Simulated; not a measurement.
# Sb4Rh2, PBE: a self-consistent calculation at fixed positions

Program: an electronic-structure code (development build), plane waves with its own PAW datasets. The cell is a known structure type with other elements put in, then strained and with its atoms displaced. It was generated, and needn't be a real material.

## Input

Lengths are in Å, energies in eV and positions fractional. Keys for the starting density, mixing and convergence are left out.

```yaml
crystal:
  lattice:
    - [6.189334, 0.053253, 0.015369]
    - [0.053253, 6.19617, 0.001683]
    - [0.010579, 0.001159, 4.217312]
  atoms:
    - { symbol: Sb, position: [0.291213, 0.316709, 0.014559] }
    - { symbol: Sb, position: [0.203191, 0.807674, 0.477729] }
    - { symbol: Sb, position: [0.70333, 0.70241, 0.990542] }
    - { symbol: Sb, position: [0.826737, 0.209858, 0.4968] }
    - { symbol: Rh, position: [0.012706, 0.997007, 0.977355] }
    - { symbol: Rh, position: [0.480218, 0.502067, 0.500224] }
kpoints:
  mp_grid: { grid: [3, 3, 4], shift: [0.5, 0.0, 0.5] }
magnetization:
  spin_polarized: false
scf:
  occupations: { method: fermi_dirac }
  lower_state_search: "off"
hamiltonian:
  pseudopotentials: { kind: paw }
  xc: pbe
basis:
  ecutwfc: 420
```

## Result

- Free energy: -38744.3710 eV per cell, -6457.3952 eV per atom (its zero depends on the PAW datasets)
- Energy extrapolated to zero smearing: -38744.2996 eV per cell
- Valence electrons: 94
- k-points at the start of the run: 18
- Spin: not polarised

Electrons near each atom are the smooth valence density's integral over a sphere (radii in Å: Sb 1.40, Rh 1.40). The spheres may overlap, only waves up to 11 Å⁻¹ are summed, and the values aren't ionic charges.

| Atom | Electrons |
|---|---|
| Sb 1 | 13.01 |
| Sb 2 | 13.06 |
| Sb 3 | 12.95 |
| Sb 4 | 12.97 |
| Rh 5 | 16.36 |
| Rh 6 | 16.32 |

Long-wave Fourier components of the smooth valence density, as its integral over the cell times exp(-iG·r), in electrons:

| h k l | d, Å | Re | Im |
|---|---|---|---|
| 0 1 0 | 6.196 | -1.26 | 0.59 |
| 1 0 0 | 6.189 | 2.75 | -4.11 |
| 1 1 0 | 4.417 | 31.3 | -1.89 |
| 1 -1 0 | 4.341 | 31.9 | 2.94 |
| 0 0 1 | 4.217 | -0.08 | -0.20 |
| 1 0 1 | 3.493 | 8.57 | 2.36 |
| 0 1 1 | 3.487 | 10.7 | 2.29 |
| 0 1 -1 | 3.486 | 11.4 | -0.41 |
| 1 0 -1 | 3.477 | 13.4 | -0.16 |
| 0 2 0 | 3.098 | -6.25 | 3.38 |
| 2 0 0 | 3.094 | -6.57 | 2.87 |
| 1 1 1 | 3.056 | -31.1 | 1.70 |
| 1 1 -1 | 3.044 | -32.6 | 1.03 |
| 1 -1 1 | 3.030 | 30.7 | 0.59 |

This state isn't known to be the ground state.
